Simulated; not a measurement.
# SnLuAu, PBE: a self-consistent calculation at fixed positions

Program: an electronic-structure code (development build), plane waves with its own PAW datasets. The cell is disordered. It was generated, and needn't be a real material.

## Input

Lengths are in Å, energies in eV and positions fractional. Keys for the starting density, mixing and convergence are left out.

```yaml
crystal:
  lattice:
    - [4.840693, -0.546128, 0.519197]
    - [0.75965, 4.069561, 0.416097]
    - [-0.689964, 0.710764, 3.717281]
  atoms:
    - { symbol: Sn, position: [0.008946, 0.197284, 0.002615] }
    - { symbol: Lu, position: [0.541688, 0.298124, 0.400828] }
    - { symbol: Au, position: [0.175644, 0.766033, 0.649912] }
kpoints:
  mp_grid: { grid: [4, 5, 5], shift: [0.0, 0.0, 0.0] }
magnetization:
  spin_polarized: false
scf:
  occupations: { method: fermi_dirac }
  lower_state_search: "off"
hamiltonian:
  pseudopotentials: { kind: paw }
  xc: pbe
basis:
  ecutwfc: 420
```

## Result

- Free energy: -33906.7532 eV per cell, -11302.2511 eV per atom (its zero depends on the PAW datasets)
- Energy extrapolated to zero smearing: -33906.7257 eV per cell
- Valence electrons: 58
- k-points at the start of the run: 51
- Spin: not polarised

Electrons near each atom are the smooth valence density's integral over a sphere (radii in Å: Sn 1.40, Lu 1.40, Au 1.40). The spheres may overlap, only waves up to 11 Å⁻¹ are summed, and the values aren't ionic charges.

| Atom | Electrons |
|---|---|
| Sn 1 | 12.49 |
| Lu 2 | 22.81 |
| Au 3 | 17.99 |

Long-wave Fourier components of the smooth valence density, as the integral over the cell of the density times exp(-iG·r), in electrons:

| h k l | d, Å | Re | Im |
|---|---|---|---|
| 1 0 0 | 4.848 | -2.26 | -9.13 |
| 0 1 0 | 4.010 | -1.15 | -14.1 |
| 0 0 1 | 3.703 | -13.9 | -0.16 |
| 1 1 0 | 3.270 | 23.8 | 11.3 |
| 0 1 1 | 3.149 | -13.5 | 2.43 |
| 1 0 -1 | 3.129 | 7.61 | -11.8 |
| 1 -1 0 | 2.937 | -6.01 | -15.6 |
| 1 0 1 | 2.787 | 27.8 | 14.9 |
| 1 -1 -1 | 2.660 | 12.0 | 30.3 |
| 1 1 1 | 2.622 | -5.79 | -17.0 |
| 0 1 -1 | 2.430 | 21.2 | -3.41 |
| 2 0 0 | 2.424 | 13.8 | -15.5 |
| 1 1 -1 | 2.310 | -13.8 | -19.8 |
| 2 1 0 | 2.182 | -2.89 | -20.3 |

This state isn't known to be the ground state.
